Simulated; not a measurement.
# Sr4Rh4Ge4, r2SCAN: a self-consistent calculation at fixed positions

Program: an electronic-structure code (development build), plane waves with its own PAW datasets. The cell is a known structure type with other elements put in, then strained and with its atoms displaced. It was generated, and needn't be a real material.

## Input

Lengths are in Å, energies in eV and positions fractional. Keys for the starting density, mixing and convergence are left out.

```yaml
crystal:
  lattice:
    - [5.95017, -0.020738, 0.020092]
    - [-0.015116, 4.394735, 0.01579]
    - [0.039996, 0.043123, 11.82749]
  atoms:
    - { symbol: Sr, position: [0.109946, 0.269002, 0.368732] }
    - { symbol: Sr, position: [0.385835, 0.750563, 0.859135] }
    - { symbol: Sr, position: [0.609338, 0.24446, 0.139883] }
    - { symbol: Sr, position: [0.879299, 0.711592, 0.644913] }
    - { symbol: Rh, position: [0.111977, 0.22865, 0.035391] }
    - { symbol: Rh, position: [0.38672, 0.742767, 0.538624] }
    - { symbol: Rh, position: [0.593842, 0.239234, 0.457395] }
    - { symbol: Rh, position: [0.889678, 0.739399, 0.946668] }
    - { symbol: Ge, position: [0.346188, 0.23863, 0.629256] }
    - { symbol: Ge, position: [0.1185, 0.774104, 0.126203] }
    - { symbol: Ge, position: [0.861061, 0.25696, 0.881272] }
    - { symbol: Ge, position: [0.639687, 0.791267, 0.361968] }
kpoints:
  mp_grid: { grid: [3, 4, 2], shift: [0.5, 0.0, 0.5] }
magnetization:
  spin_polarized: false
scf:
  occupations: { method: fermi_dirac, width: 0.0473 }
  lower_state_search: "off"
hamiltonian:
  pseudopotentials: { kind: paw }
  xc: r2scan
basis:
  ecutwfc: 500
```

## Result

- Free energy: -57100.6766 eV per cell, -4758.3897 eV per atom (its zero depends on the PAW datasets)
- Energy extrapolated to zero smearing: -57100.6509 eV per cell
- Valence electrons: 164
- k-points at the start of the run: 12
- Spin: not polarised

Electrons near each atom are the smooth valence density's integral over a sphere (radii in Å: Sr 1.40, Rh 1.40, Ge 1.40). The spheres may overlap, only waves up to 11 Å⁻¹ are summed, and the values aren't ionic charges.

| Atom | Electrons |
|---|---|
| Sr 1 | 8.00 |
| Sr 2 | 8.00 |
| Sr 3 | 7.99 |
| Sr 4 | 7.98 |
| Rh 5 | 16.48 |
| Rh 6 | 16.39 |
| Rh 7 | 16.42 |
| Rh 8 | 16.49 |
| Ge 9 | 13.07 |
| Ge 10 | 13.10 |
| Ge 11 | 13.31 |
| Ge 12 | 13.07 |

Long-wave Fourier components of the smooth valence density, as its integral over the cell times exp(-iG·r), in electrons:

| h k l | d, Å | Re | Im |
|---|---|---|---|
| 0 0 1 | 11.827 | 0.92 | 0.98 |
| 1 0 0 | 5.950 | 1.03 | -0.97 |
| 0 0 2 | 5.913 | 44.2 | 3.57 |
| 1 0 1 | 5.330 | 53.0 | 4.69 |
| 1 0 -1 | 5.301 | 50.1 | 1.15 |
| 0 1 0 | 4.395 | 4.18 | -0.45 |
| 1 0 2 | 4.209 | -34.0 | -3.47 |
| 1 0 -2 | 4.180 | 36.1 | -3.06 |
| 0 1 1 | 4.129 | -0.28 | -4.72 |
| 0 1 -1 | 4.110 | 1.44 | 5.31 |
| 0 0 3 | 3.942 | 1.18 | 3.37 |
| 1 -1 0 | 3.547 | -0.28 | -2.31 |
| 0 1 2 | 3.540 | 0.20 | -4.35 |
| 1 1 0 | 3.523 | -4.82 | 0.07 |

This state isn't known to be the ground state.
